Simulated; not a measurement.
# Ge2Pt2Sr, a composed functional: a self-consistent calculation at fixed positions

Program: an electronic-structure code (development build), plane waves with its own PAW datasets. The cell is a known structure type with other elements put in, at an estimated volume. It was generated, and needn't be a real material.

## Input

Lengths are in Å, energies in eV and positions fractional. Keys for the starting density, mixing and convergence are left out.

```yaml
crystal:
  lattice:
    - [0.0, 4.304661, 0.0]
    - [4.304661, 0.0, 0.0]
    - [2.15233, 2.15233, -5.247817]
  atoms:
    - { symbol: Ge, position: [0.386, 0.386, 0.228] }
    - { symbol: Ge, position: [0.614, 0.614, 0.772] }
    - { symbol: Pt, position: [0.75, 0.25, 0.5] }
    - { symbol: Pt, position: [0.25, 0.75, 0.5] }
    - { symbol: Sr, position: [0.0, 0.0, 0.0] }
kpoints:
  mp_grid: { grid: [3, 3, 2], shift: [0, 0, 0] }
magnetization:
  spin_polarized: false
scf:
  occupations: { method: fermi_dirac }
hamiltonian:
  pseudopotentials: { kind: paw }
  xc:
    exchange: pbe
    correlation: pbe
    exx: { coeff: 0.131, omega: 0.162 }
basis:
  ecutwfc: 420
```

## Result

The hybrid ran on the mesh above. Its free energy and density were then corrected to a 5×5×4 mesh, by adding the change that a PBE run showed between the two meshes.

- Free energy: -37188.2434 eV per cell, -7437.6487 eV per atom (its zero depends on the PAW datasets)
- Valence electrons: 74
- k-points at the start of the run: 8
- Spin: not polarised

Electrons near each atom are the smooth valence density's integral over a sphere (radii in Å: Ge 1.40, Pt 1.40, Sr 1.40). The spheres may overlap, only waves up to 11 Å⁻¹ are summed, and the values aren't ionic charges.

| Atom | Electrons |
|---|---|
| Ge 1 | 13.19 |
| Ge 2 | 13.19 |
| Pt 3 | 17.06 |
| Pt 4 | 17.06 |
| Sr 5 | 8.07 |

Long-wave Fourier components of the smooth valence density, as the integral over the cell of the density times exp(-iG·r), in electrons:

| h k l | d, Å | Re | Im |
|---|---|---|---|
| 0 0 1 | 5.248 | -19.6 | 0.00 |
| 0 1 1 | 3.983 | -10.6 | 0.00 |
| 1 0 1 | 3.983 | -10.6 | 0.00 |
| 0 1 0 | 3.983 | -10.6 | 0.00 |
| 1 0 0 | 3.983 | -10.6 | 0.00 |
| 1 1 1 | 3.044 | 2.08 | 0.00 |
| 1 -1 0 | 3.044 | 2.08 | 0.00 |
| 0 1 2 | 2.715 | 13.9 | 0.00 |
| 0 1 -1 | 2.715 | 13.9 | 0.00 |
| 1 0 2 | 2.715 | 13.9 | 0.00 |
| 1 0 -1 | 2.715 | 13.9 | 0.00 |
| 1 1 0 | 2.633 | 25.3 | 0.00 |
| 1 -1 1 | 2.633 | 25.3 | 0.00 |
| 1 -1 -1 | 2.633 | 25.3 | 0.00 |

This state isn't known to be the ground state.
